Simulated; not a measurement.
# Co3DyGa2, PBE: a self-consistent calculation at fixed positions

Program: an electronic-structure code (development build), plane waves with its own PAW datasets. The cell is a known structure type with other elements put in, then strained and with its atoms displaced. It was generated, and needn't be a real material.

## Input

Lengths are in Å, energies in eV and positions fractional. Keys for the starting density, mixing and convergence are left out.

```yaml
crystal:
  lattice:
    - [4.430566, 7.552874, -0.180431]
    - [-4.364386, 7.514665, -0.229572]
    - [0.022655, -0.109131, 4.156968]
  atoms:
    - { symbol: Co, position: [0.507536, 0.471148, 0.467351] }
    - { symbol: Co, position: [0.48499, 0.002197, 0.510497] }
    - { symbol: Co, position: [0.998816, 0.498613, 0.460584] }
    - { symbol: Dy, position: [0.989064, 0.997497, 0.021577] }
    - { symbol: Ga, position: [0.314542, 0.352743, 0.994189] }
    - { symbol: Ga, position: [0.650207, 0.684472, 0.966137] }
kpoints:
  mp_grid: { grid: [3, 3, 4], shift: [0.0, 0.0, 0.0] }
magnetization:
  spin_polarized: false
scf:
  occupations: { method: fermi_dirac }
  lower_state_search: "off"
hamiltonian:
  pseudopotentials: { kind: paw }
  xc: pbe
basis:
  ecutwfc: 420
```

## Result

- Free energy: -33532.0663 eV per cell, -5588.6777 eV per atom (its zero depends on the PAW datasets)
- Energy extrapolated to zero smearing: -33531.1741 eV per cell
- Valence electrons: 97
- k-points at the start of the run: 19
- Spin: not polarised

Electrons near each atom are the smooth valence density's integral over a sphere (radii in Å: Co 1.39, Dy 1.40, Ga 1.40). The spheres may overlap, only waves up to 11 Å⁻¹ are summed, and the values aren't ionic charges.

| Atom | Electrons |
|---|---|
| Co 1 | 15.79 |
| Co 2 | 15.80 |
| Co 3 | 15.80 |
| Dy 4 | 17.72 |
| Ga 5 | 11.51 |
| Ga 6 | 11.47 |

Long-wave Fourier components of the smooth valence density, as its integral over the cell times exp(-iG·r), in electrons:

| h k l | d, Å | Re | Im |
|---|---|---|---|
| 1 0 0 | 7.624 | -9.91 | -0.72 |
| 0 1 0 | 7.563 | -9.94 | -1.57 |
| 1 1 0 | 7.526 | -10.4 | 2.20 |
| 1 -1 0 | 4.397 | 21.4 | 0.81 |
| 2 1 0 | 4.375 | 21.7 | 5.52 |
| 1 2 0 | 4.341 | 22.6 | -6.20 |
| 0 0 1 | 4.152 | -6.71 | -4.94 |
| 2 0 0 | 3.812 | 45.8 | 1.22 |
| 0 2 0 | 3.781 | 45.6 | 7.56 |
| 2 2 0 | 3.763 | 45.2 | 8.91 |
| 1 1 -1 | 3.721 | 15.8 | 4.46 |
| 0 1 -1 | 3.697 | 19.2 | -0.18 |
| 1 0 -1 | 3.673 | 19.2 | 5.05 |
| 1 0 1 | 3.620 | 17.1 | -4.47 |

This state isn't known to be the ground state.
